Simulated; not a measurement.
# Cu2F6K2, PBE: a self-consistent calculation at fixed positions

Program: an electronic-structure code (development build), plane waves with its own PAW datasets. The cell is a known structure type with other elements put in, at an estimated volume. It was generated, and needn't be a real material.

## Input

Lengths are in Å, energies in eV and positions fractional. Keys for the starting density, mixing and convergence are left out.

```yaml
crystal:
  lattice:
    - [4.03938599, 0.0, 0.0]
    - [0.0, 4.03938599, 0.0]
    - [0.0, 0.0, 8.07877197]
  atoms:
    - { symbol: Cu, position: [0.0, 0.0, 0.0], spin: 1.0 }
    - { symbol: Cu, position: [0.0, 0.0, 0.5], spin: 1.0 }
    - { symbol: F, position: [0.5, 0.0, 0.0] }
    - { symbol: F, position: [0.5, 0.0, 0.5] }
    - { symbol: F, position: [0.0, 0.5, 0.0] }
    - { symbol: F, position: [0.0, 0.5, 0.5] }
    - { symbol: F, position: [0.0, 0.0, 0.25] }
    - { symbol: F, position: [0.0, 0.0, 0.75] }
    - { symbol: K, position: [0.5, 0.5, 0.25] }
    - { symbol: K, position: [0.5, 0.5, 0.75] }
kpoints:
  mp_grid: { grid: [5, 5, 3], shift: [0.5, 0.5, 0.0] }
magnetization:
  spin_polarized: true
scf:
  occupations: { method: fermi_dirac, width: 0.0423 }
hamiltonian:
  pseudopotentials: { kind: paw }
  xc: pbe
basis:
  ecutwfc: 420
```

## Result

- Free energy: -21180.2928 eV per cell, -2118.0293 eV per atom (its zero depends on the PAW datasets)
- Energy extrapolated to zero smearing: -21180.2860 eV per cell
- Valence electrons: 98
- k-points at the start of the run: 12
- Spin: collinear
- Total spin moment of the cell: about 1.5 μB

Electrons near each atom are the smooth valence density's integral over a sphere (radii in Å: Cu 1.40, F 0.96, K 1.40). The spheres may overlap, only waves up to 11 Å⁻¹ are summed, and the values aren't ionic charges. The spin moments are the program's own, from other spheres that don't overlap.

| Atom | Electrons | Spin moment, μB |
|---|---|---|
| Cu 1 | 18.75 | 0.58 |
| Cu 2 | 18.75 | 0.58 |
| F 3 | 6.71 | 0.07 |
| F 4 | 6.71 | 0.07 |
| F 5 | 6.71 | 0.07 |
| F 6 | 6.71 | 0.07 |
| F 7 | 6.71 | 0.06 |
| F 8 | 6.71 | 0.06 |
| K 9 | 7.87 | 0.00 |
| K 10 | 7.87 | 0.00 |

Long-wave Fourier components of the smooth valence density, as the integral over the cell of the density times exp(-iG·r), in electrons:

| h k l | d, Å | Re | Im |
|---|---|---|---|
| 0 1 0 | 4.039 | 31.7 | 0.00 |
| 1 0 0 | 4.039 | 31.7 | 0.00 |
| 0 0 2 | 4.039 | 31.7 | 0.00 |
| 1 1 0 | 2.856 | 27.1 | 0.00 |
| 1 -1 0 | 2.856 | 27.1 | 0.00 |
| 0 1 2 | 2.856 | 27.1 | 0.00 |
| 0 1 -2 | 2.856 | 27.1 | 0.00 |
| 1 0 2 | 2.856 | 27.1 | 0.00 |
| 1 0 -2 | 2.856 | 27.1 | 0.00 |
| 1 1 2 | 2.332 | -10.0 | 0.00 |
| 1 1 -2 | 2.332 | -10.0 | 0.00 |
| 1 -1 2 | 2.332 | -10.0 | 0.00 |
| 1 -1 -2 | 2.332 | -10.0 | 0.00 |
| 0 2 0 | 2.020 | 53.1 | 0.00 |

This state isn't known to be the ground state.
